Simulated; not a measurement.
# Ge2BLi4, r2SCAN: a self-consistent calculation at fixed positions

Program: an electronic-structure code (development build), plane waves with its own PAW datasets. The cell matches entry 2020535 of the Crystallography Open Database, at 1.013 times its volume per atom.

## Input

Lengths are in Å, energies in eV and positions fractional. Keys for the starting density, mixing and convergence are left out.

```yaml
crystal:
  lattice:
    - [4.479118, 0.0, 0.0]
    - [-2.239559, 3.879037, 0.0]
    - [-2.239559, 1.293012, 6.132334]
  atoms:
    - { symbol: Ge, position: [0.40695, 0.59305, 0.22085] }
    - { symbol: Ge, position: [0.26645, 0.73355, 0.79935] }
    - { symbol: B, position: [0.1244, 0.8756, 0.3732] }
    - { symbol: Li, position: [0.836, 0.164, 0.508] }
    - { symbol: Li, position: [0.7006, 0.2994, 0.1018] }
    - { symbol: Li, position: [0.9967, 0.0033, 0.9901] }
    - { symbol: Li, position: [0.541, 0.459, 0.623] }
kpoints:
  mp_grid: { grid: [5, 5, 3], shift: [0.0, 0.0, 0.0] }
magnetization:
  spin_polarized: false
scf:
  occupations: { method: fermi_dirac }
  lower_state_search: "off"
hamiltonian:
  pseudopotentials: { kind: paw }
  xc: r2scan
basis:
  ecutwfc: 500
```

## Result

- Free energy: -9581.8511 eV per cell, -1368.8359 eV per atom (its zero depends on the PAW datasets)
- Energy extrapolated to zero smearing: -9581.8013 eV per cell
- Valence electrons: 43
- k-points at the start of the run: 24
- Spin: not polarised

Electrons near each atom are the smooth valence density's integral over a sphere (radii in Å: Ge 1.40, B 1.15, Li 1.40). The spheres may overlap, only waves up to 11 Å⁻¹ are summed, and the values aren't ionic charges.

| Atom | Electrons |
|---|---|
| Ge 1 | 12.88 |
| Ge 2 | 12.88 |
| B 3 | 2.21 |
| Li 4 | 2.60 |
| Li 5 | 2.70 |
| Li 6 | 2.76 |
| Li 7 | 2.73 |

Long-wave Fourier components of the smooth valence density, as its integral over the cell times exp(-iG·r), in electrons:

| h k l | d, Å | Re | Im |
|---|---|---|---|
| 0 0 1 | 6.132 | 4.65 | -1.53 |
| 0 1 0 | 3.796 | -8.41 | 13.8 |
| 1 0 0 | 3.796 | -8.41 | -13.8 |
| 1 -1 -1 | 3.796 | -8.41 | 13.8 |
| 0 1 1 | 3.574 | -5.01 | 9.92 |
| 1 0 -1 | 3.574 | -5.01 | -9.92 |
| 1 -1 0 | 3.574 | -5.00 | 9.92 |
| 0 0 2 | 3.066 | -13.0 | 0.06 |
| 1 0 1 | 2.965 | 3.22 | 1.81 |
| 0 1 -1 | 2.965 | 3.22 | -1.81 |
| 1 -1 -2 | 2.965 | 3.21 | -1.82 |
| 0 1 2 | 2.670 | 3.86 | -8.75 |
| 1 -1 1 | 2.670 | 3.86 | -8.74 |
| 1 0 -2 | 2.670 | 3.86 | 8.75 |

This state isn't known to be the ground state.
